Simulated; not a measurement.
# CaF6Ti, a composed functional: a self-consistent calculation at fixed positions

Program: an electronic-structure code (development build), plane waves with its own PAW datasets. The cell is a slab in vacuum. It was generated, and needn't be a real material.

## Input

Lengths are in Å, energies in eV and positions fractional. Keys for the starting density, mixing and convergence are left out.

```yaml
crystal:
  lattice:
    - [10.065393, 0.0, 0.0]
    - [1.737841, 5.485306, 0.0]
    - [0.0, 0.0, 19.10648284]
  atoms:
    - { symbol: Ca, position: [0.622555, 0.570521, 0.45853792] }
    - { symbol: F, position: [0.996648, 0.83211, 0.5013968] }
    - { symbol: F, position: [0.463719, 0.313718, 0.49613635] }
    - { symbol: F, position: [0.200292, 0.475588, 0.55512482] }
    - { symbol: F, position: [0.264084, 0.281928, 0.44487518] }
    - { symbol: F, position: [0.494844, 0.902618, 0.49816956] }
    - { symbol: F, position: [0.761002, 0.774146, 0.44490438] }
    - { symbol: Ti, position: [0.345373, 0.197708, 0.53200517] }
kpoints:
  mp_grid: { grid: [2, 4, 1], shift: [0.0, 0.0, 0.0] }
magnetization:
  spin_polarized: false
scf:
  occupations: { method: fermi_dirac }
  lower_state_search: "off"
hamiltonian:
  pseudopotentials: { kind: paw }
  xc: { exchange: { slater: 0.48, rpw86: 0.52 }, correlation: pbe }
efield:
  axis: 3
  dipole_correction: true
  amplitude: 0.118
basis:
  ecutwfc: 420
```

## Result

- Free energy: -9074.8860 eV per cell, -1134.3607 eV per atom (its zero depends on the PAW datasets)
- Energy extrapolated to zero smearing: -9074.7498 eV per cell
- Valence electrons: 64
- k-points at the start of the run: 6
- Spin: not polarised

Electrons near each atom are the smooth valence density's integral over a sphere (radii in Å: Ca 1.40, F 0.96, Ti 1.40). The spheres may overlap, only waves up to 11 Å⁻¹ are summed, and the values aren't ionic charges.

| Atom | Electrons |
|---|---|
| Ca 1 | 8.53 |
| F 2 | 6.46 |
| F 3 | 6.78 |
| F 4 | 6.62 |
| F 5 | 6.63 |
| F 6 | 6.71 |
| F 7 | 6.62 |
| Ti 8 | 12.20 |

Long-wave Fourier components of the smooth valence density, as its integral over the cell times exp(-iG·r), in electrons:

| h k l | d, Å | Re | Im |
|---|---|---|---|
| 0 0 1 | 19.107 | -61.6 | -2.85 |
| 1 0 0 | 9.595 | -16.7 | -10.9 |
| 0 0 2 | 9.553 | 54.8 | 5.20 |
| 1 0 1 | 8.575 | 21.8 | 12.0 |
| 1 0 -1 | 8.575 | 10.9 | 9.01 |
| 1 0 2 | 6.770 | -25.5 | -12.0 |
| 1 0 -2 | 6.770 | -5.20 | -6.49 |
| 0 0 3 | 6.369 | -44.9 | -6.67 |
| 1 1 0 | 5.537 | -23.7 | 13.3 |
| 0 1 0 | 5.485 | -4.46 | -2.77 |
| 1 1 1 | 5.318 | 19.3 | -11.8 |
| 1 1 -1 | 5.318 | 25.6 | -13.9 |
| 1 0 3 | 5.306 | 27.3 | 10.9 |
| 1 0 -3 | 5.306 | 0.33 | 3.76 |

This state isn't known to be the ground state.
